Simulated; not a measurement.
# Lu2Sr2Cu2S6, r2SCAN: a self-consistent calculation at fixed positions

Program: an electronic-structure code (development build), plane waves with its own PAW datasets. The cell is a slab in vacuum. It was generated, and needn't be a real material.

## Input

Lengths are in Å, energies in eV and positions fractional. Keys for the starting density, mixing and convergence are left out.

```yaml
crystal:
  lattice:
    - [3.93325, 0.0, 0.0]
    - [1.979363, 6.507445, 0.0]
    - [0.0, 0.0, 25.11593538]
  atoms:
    - { symbol: Lu, position: [0.020178, 0.006899, 0.36045195] }
    - { symbol: Lu, position: [0.012986, 0.010495, 0.56187743] }
    - { symbol: Sr, position: [0.738511, 0.495146, 0.660574] }
    - { symbol: Sr, position: [0.233367, 0.497339, 0.45812201] }
    - { symbol: Cu, position: [0.445316, 0.06898, 0.66120125] }
    - { symbol: Cu, position: [0.521051, 0.926349, 0.46225906] }
    - { symbol: S, position: [0.35543, 0.257551, 0.33843056] }
    - { symbol: S, position: [0.644119, 0.71465, 0.53554865] }
    - { symbol: S, position: [0.63543, 0.708608, 0.3873654] }
    - { symbol: S, position: [0.409294, 0.248218, 0.58417208] }
    - { symbol: S, position: [0.086076, 0.84144, 0.66156944] }
    - { symbol: S, position: [0.908282, 0.143383, 0.46030809] }
kpoints:
  mp_grid: { grid: [5, 3, 1], shift: [0.5, 0.0, 0.0] }
magnetization:
  spin_polarized: false
scf:
  occupations: { method: fermi_dirac }
  lower_state_search: "off"
hamiltonian:
  pseudopotentials: { kind: paw }
  xc: r2scan
efield:
  axis: 3
  dipole_correction: true
  amplitude: 0.013
basis:
  ecutwfc: 500
```

## Result

- Free energy: -55313.5648 eV per cell, -4609.4637 eV per atom (its zero depends on the PAW datasets)
- Energy extrapolated to zero smearing: -55313.5046 eV per cell
- Valence electrons: 144
- k-points at the start of the run: 8
- Spin: not polarised

Electrons near each atom are the smooth valence density's integral over a sphere (radii in Å: Lu 1.40, Sr 1.40, Cu 1.40, S 1.32). The spheres may overlap, only waves up to 11 Å⁻¹ are summed, and the values aren't ionic charges.

| Atom | Electrons |
|---|---|
| Lu 1 | 22.81 |
| Lu 2 | 22.90 |
| Sr 3 | 7.96 |
| Sr 4 | 8.01 |
| Cu 5 | 18.48 |
| Cu 6 | 18.70 |
| S 7 | 5.32 |
| S 8 | 5.40 |
| S 9 | 5.36 |
| S 10 | 5.51 |
| S 11 | 5.39 |
| S 12 | 5.49 |

Long-wave Fourier components of the smooth valence density, as its integral over the cell times exp(-iG·r), in electrons:

| h k l | d, Å | Re | Im |
|---|---|---|---|
| 0 0 1 | 25.116 | -109 | 6.61 |
| 0 0 2 | 12.558 | 34.3 | -4.18 |
| 0 0 3 | 8.372 | 23.6 | -4.61 |
| 0 1 0 | 6.507 | 64.3 | -2.39 |
| 0 1 1 | 6.299 | -45.7 | -2.15 |
| 0 1 -1 | 6.299 | -52.9 | -0.75 |
| 0 0 4 | 6.279 | -30.0 | 8.54 |
| 0 1 2 | 5.778 | 8.48 | 9.10 |
| 0 1 -2 | 5.778 | 22.9 | 9.05 |
| 0 1 3 | 5.138 | 21.3 | -9.32 |
| 0 1 -3 | 5.138 | 3.38 | -16.3 |
| 0 0 5 | 5.023 | -0.13 | -1.82 |
| 0 1 4 | 4.519 | -25.1 | -0.87 |
| 0 1 -4 | 4.519 | -10.8 | 19.0 |

This state isn't known to be the ground state.
